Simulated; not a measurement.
# Pr4Au2P4O2, r2SCAN: a self-consistent calculation at fixed positions

Program: an electronic-structure code (development build), plane waves with its own PAW datasets. The cell is a slab in vacuum. It was generated, and needn't be a real material.

## Input

Lengths are in Å, energies in eV and positions fractional. Keys for the starting density, mixing and convergence are left out.

```yaml
crystal:
  lattice:
    - [7.746196, 0.0, 0.0]
    - [-1.639053, 7.68804, 0.0]
    - [0.0, 0.0, 20.09178868]
  atoms:
    - { symbol: Pr, position: [0.967796, 0.712069, 0.4230584] }
    - { symbol: Pr, position: [0.920043, 0.396275, 0.56373501] }
    - { symbol: Pr, position: [0.600231, 0.306258, 0.45081934] }
    - { symbol: Pr, position: [0.303942, 0.820789, 0.56550211] }
    - { symbol: Au, position: [0.650054, 0.908177, 0.47918082] }
    - { symbol: Au, position: [0.242961, 0.189095, 0.51059836] }
    - { symbol: P, position: [0.260605, 0.004666, 0.43106247] }
    - { symbol: P, position: [0.627027, 0.137506, 0.5769416] }
    - { symbol: P, position: [0.592938, 0.615814, 0.5080271] }
    - { symbol: P, position: [0.336239, 0.499671, 0.49502533] }
    - { symbol: O, position: [0.860239, 0.41414, 0.46216974] }
    - { symbol: O, position: [0.984982, 0.73268, 0.55451651] }
kpoints:
  mp_grid: { grid: [3, 3, 1], shift: [0.5, 0.5, 0.0] }
magnetization:
  spin_polarized: false
scf:
  occupations: { method: fermi_dirac, width: 0.139 }
hamiltonian:
  pseudopotentials: { kind: paw }
  xc: r2scan
efield:
  axis: 3
  dipole_correction: true
basis:
  ecutwfc: 500
```

## Result

- Free energy: -58296.1654 eV per cell, -4858.0138 eV per atom (its zero depends on the PAW datasets)
- Energy extrapolated to zero smearing: -58295.0969 eV per cell
- Valence electrons: 122
- k-points at the start of the run: 5
- Spin: not polarised

Electrons near each atom are the smooth valence density's integral over a sphere (radii in Å: Pr 1.40, Au 1.40, P 1.39, O 0.95). The spheres may overlap, only waves up to 11 Å⁻¹ are summed, and the values aren't ionic charges.

| Atom | Electrons |
|---|---|
| Pr 1 | 10.34 |
| Pr 2 | 10.50 |
| Pr 3 | 10.67 |
| Pr 4 | 10.35 |
| Au 5 | 17.89 |
| Au 6 | 18.09 |
| P 7 | 4.69 |
| P 8 | 4.39 |
| P 9 | 4.95 |
| P 10 | 4.87 |
| O 11 | 5.81 |
| O 12 | 5.52 |

Long-wave Fourier components of the smooth valence density, as its integral over the cell times exp(-iG·r), in electrons:

| h k l | d, Å | Re | Im |
|---|---|---|---|
| 0 0 1 | 20.092 | -114 | 0.01 |
| 0 0 2 | 10.046 | 93.2 | 0.18 |
| 0 1 0 | 7.688 | 5.27 | -1.00 |
| 1 0 0 | 7.576 | -1.55 | 2.84 |
| 0 1 1 | 7.180 | -3.74 | 1.55 |
| 0 1 -1 | 7.180 | -6.64 | 2.12 |
| 1 0 1 | 7.089 | 7.53 | -1.43 |
| 1 0 -1 | 7.089 | -2.42 | -3.61 |
| 0 0 3 | 6.697 | -65.3 | -0.71 |
| 0 1 2 | 6.105 | 3.13 | -3.44 |
| 0 1 -2 | 6.105 | 7.11 | -4.66 |
| 1 -1 0 | 6.065 | -11.6 | -16.1 |
| 1 0 2 | 6.049 | -14.9 | -1.18 |
| 1 0 -2 | 6.049 | 4.47 | 4.40 |

This state isn't known to be the ground state.
